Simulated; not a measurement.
# LuBaAs4, PBE: a self-consistent calculation at fixed positions

Program: an electronic-structure code (development build), plane waves with its own PAW datasets. The cell is a known structure type with other elements put in, then strained and with its atoms displaced. It was generated, and needn't be a real material.

## Input

Lengths are in Å, energies in eV and positions fractional. Keys for the starting density, mixing and convergence are left out.

```yaml
crystal:
  lattice:
    - [-0.005242, 4.129847, 4.119227]
    - [4.13832, -0.009682, 4.123667]
    - [4.140189, 4.136155, -0.011551]
  atoms:
    - { symbol: Lu, position: [0.998166, 0.980035, 0.008176] }
    - { symbol: Ba, position: [0.245399, 0.243124, 0.250697] }
    - { symbol: As, position: [0.628109, 0.624814, 0.609225] }
    - { symbol: As, position: [0.134069, 0.614832, 0.63092] }
    - { symbol: As, position: [0.637832, 0.61722, 0.121205] }
    - { symbol: As, position: [0.622734, 0.130252, 0.618986] }
kpoints:
  mp_grid: { grid: [4, 4, 4], shift: [0.5, 0.0, 0.5] }
magnetization:
  spin_polarized: false
scf:
  occupations: { method: fermi_dirac }
  lower_state_search: "off"
hamiltonian:
  pseudopotentials: { kind: paw }
  xc: pbe
basis:
  ecutwfc: 420
```

## Result

- Free energy: -40108.2501 eV per cell, -6684.7083 eV per atom (its zero depends on the PAW datasets)
- Energy extrapolated to zero smearing: -40108.2080 eV per cell
- Valence electrons: 95
- k-points at the start of the run: 32
- Spin: not polarised

Electrons near each atom are the smooth valence density's integral over a sphere (radii in Å: Lu 1.40, Ba 1.40, As 1.40). The spheres may overlap, only waves up to 11 Å⁻¹ are summed, and the values aren't ionic charges.

| Atom | Electrons |
|---|---|
| Lu 1 | 22.66 |
| Ba 2 | 7.45 |
| As 3 | 13.90 |
| As 4 | 13.90 |
| As 5 | 13.90 |
| As 6 | 13.89 |

Long-wave Fourier components of the smooth valence density, as its integral over the cell times exp(-iG·r), in electrons:

| h k l | d, Å | Re | Im |
|---|---|---|---|
| 0 0 1 | 4.783 | 2.43 | 9.75 |
| 0 1 0 | 4.780 | 1.94 | 12.9 |
| 1 0 0 | 4.773 | 3.57 | 12.0 |
| 1 1 1 | 4.765 | 1.69 | -8.91 |
| 0 1 1 | 4.142 | 15.0 | 1.30 |
| 1 0 1 | 4.138 | 17.8 | -0.95 |
| 1 1 0 | 4.127 | 13.8 | 2.34 |
| 1 -1 0 | 2.929 | 19.9 | -2.71 |
| 0 1 -1 | 2.928 | 19.6 | 3.61 |
| 1 1 2 | 2.926 | 20.1 | -1.25 |
| 1 0 -1 | 2.926 | 19.8 | 1.01 |
| 1 2 1 | 2.921 | 19.5 | 3.96 |
| 2 1 1 | 2.917 | 19.8 | 1.67 |
| 0 1 2 | 2.498 | 25.9 | 16.4 |

This state isn't known to be the ground state.
